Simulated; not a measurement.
# Pd3Cd3Pr3, r2SCAN: a self-consistent calculation at fixed positions

Program: an electronic-structure code (development build), plane waves with its own PAW datasets. The cell is strained, with displaced atoms. It was generated, and needn't be a real material.

## Input

Lengths are in Å, energies in eV and positions fractional. Keys for the starting density, mixing and convergence are left out.

```yaml
crystal:
  lattice:
    - [7.582093, -0.003462, -0.027281]
    - [-3.794045, 6.532674, 0.025415]
    - [-0.014346, 0.007149, 4.014188]
  atoms:
    - { symbol: Pd, position: [0.331371, 0.661971, 0.938338] }
    - { symbol: Pd, position: [0.631143, 0.315087, 0.975746] }
    - { symbol: Cd, position: [0.22489, 0.982455, 0.958275] }
    - { symbol: Cd, position: [0.750827, 0.750096, 0.993926] }
    - { symbol: Cd, position: [0.99011, 0.259634, 0.004672] }
    - { symbol: Pd, position: [0.003959, 0.988277, 0.514025] }
    - { symbol: Pr, position: [0.611954, 0.005628, 0.490615] }
    - { symbol: Pr, position: [0.428847, 0.416252, 0.511523] }
    - { symbol: Pr, position: [0.978166, 0.590463, 0.47126] }
kpoints:
  mp_grid: { grid: [3, 3, 5], shift: [0.5, 0.0, 0.0] }
magnetization:
  spin_polarized: false
scf:
  occupations: { method: fermi_dirac }
  lower_state_search: standard
hamiltonian:
  pseudopotentials: { kind: paw }
  xc: r2scan
basis:
  ecutwfc: 500
```

## Result

- Free energy: -66609.1653 eV per cell, -7401.0184 eV per atom (its zero depends on the PAW datasets)
- Valence electrons: 153
- Spin: not polarised

Electrons near each atom are the smooth valence density's integral over a sphere (radii in Å: Pd 1.40, Cd 1.40, Pr 1.40). The spheres may overlap, only waves up to 11 Å⁻¹ are summed, and the values aren't ionic charges.

| Atom | Electrons |
|---|---|
| Pd 1 | 17.36 |
| Pd 2 | 17.46 |
| Cd 3 | 18.97 |
| Cd 4 | 18.97 |
| Cd 5 | 18.88 |
| Pd 6 | 17.50 |
| Pr 7 | 10.41 |
| Pr 8 | 10.46 |
| Pr 9 | 10.42 |

Long-wave Fourier components of the smooth valence density, as its integral over the cell times exp(-iG·r), in electrons:

| h k l | d, Å | Re | Im |
|---|---|---|---|
| 1 -1 0 | 6.560 | 12.8 | -3.62 |
| 1 0 0 | 6.555 | 11.2 | 2.41 |
| 0 1 0 | 6.531 | 10.7 | 2.17 |
| 0 0 1 | 4.014 | 36.6 | 11.7 |
| 2 -1 0 | 3.791 | 11.9 | 14.8 |
| 1 -2 0 | 3.777 | 14.6 | -21.1 |
| 1 1 0 | 3.774 | 20.8 | -10.3 |
| 1 -1 -1 | 3.436 | -8.05 | 0.60 |
| 1 0 -1 | 3.430 | -12.6 | 2.25 |
| 0 1 1 | 3.425 | -9.40 | 0.94 |
| 1 0 1 | 3.417 | 0.75 | -5.19 |
| 0 1 -1 | 3.414 | -3.42 | -2.62 |
| 1 -1 1 | 3.412 | -5.29 | 1.47 |
| 2 -2 0 | 3.280 | -7.96 | -9.72 |

This state isn't known to be the ground state.
